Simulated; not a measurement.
# LiSi3Au, r2SCAN: a self-consistent calculation at fixed positions

Program: an electronic-structure code (development build), plane waves with its own PAW datasets. The cell is a known structure type with other elements put in, at an estimated volume. It was generated, and needn't be a real material.

## Input

Lengths are in Å, energies in eV and positions fractional. Keys for the starting density, mixing and convergence are left out.

```yaml
crystal:
  lattice:
    - [0.0, 4.177874, 0.0]
    - [4.177874, 0.0, 0.0]
    - [2.088937, 2.088937, -5.311071]
  atoms:
    - { symbol: Li, position: [0.626, 0.626, 0.748] }
    - { symbol: Si, position: [0.752, 0.252, 0.496] }
    - { symbol: Si, position: [0.252, 0.752, 0.496] }
    - { symbol: Au, position: [0.0, 0.0, 0.0] }
    - { symbol: Si, position: [0.391, 0.391, 0.218] }
kpoints:
  mp_grid: { grid: [5, 5, 4], shift: [0.0, 0.0, 0.0] }
magnetization:
  spin_polarized: false
scf:
  occupations: { method: fermi_dirac }
  lower_state_search: "off"
hamiltonian:
  pseudopotentials: { kind: paw }
  xc: r2scan
basis:
  ecutwfc: 500
```

## Result

- Free energy: -15282.9819 eV per cell, -3056.5964 eV per atom (its zero depends on the PAW datasets)
- Energy extrapolated to zero smearing: -15282.9393 eV per cell
- Valence electrons: 34
- k-points at the start of the run: 33
- Spin: not polarised

Electrons near each atom are the smooth valence density's integral over a sphere (radii in Å: Li 1.40, Si 1.40, Au 1.40). The spheres may overlap, only waves up to 11 Å⁻¹ are summed, and the values aren't ionic charges.

| Atom | Electrons |
|---|---|
| Li 1 | 3.09 |
| Si 2 | 3.07 |
| Si 3 | 3.07 |
| Au 4 | 17.64 |
| Si 5 | 3.21 |

Long-wave Fourier components of the smooth valence density, as its integral over the cell times exp(-iG·r), in electrons:

| h k l | d, Å | Re | Im |
|---|---|---|---|
| 0 0 1 | 5.311 | 11.4 | -0.22 |
| 0 1 0 | 3.888 | 11.2 | 0.37 |
| 0 1 1 | 3.888 | 11.2 | -0.37 |
| 1 0 0 | 3.888 | 11.2 | 0.37 |
| 1 0 1 | 3.888 | 11.2 | -0.37 |
| 1 1 1 | 2.954 | 12.5 | 0.00 |
| 1 -1 0 | 2.954 | 12.5 | 0.00 |
| 0 1 2 | 2.701 | 12.3 | -0.58 |
| 0 1 -1 | 2.701 | 12.3 | 0.58 |
| 1 0 2 | 2.701 | 12.3 | -0.58 |
| 1 0 -1 | 2.701 | 12.3 | 0.58 |
| 0 0 2 | 2.655 | 9.43 | -0.22 |
| 1 1 0 | 2.582 | 11.3 | -1.16 |
| 1 1 2 | 2.582 | 11.3 | 1.16 |

This state isn't known to be the ground state.
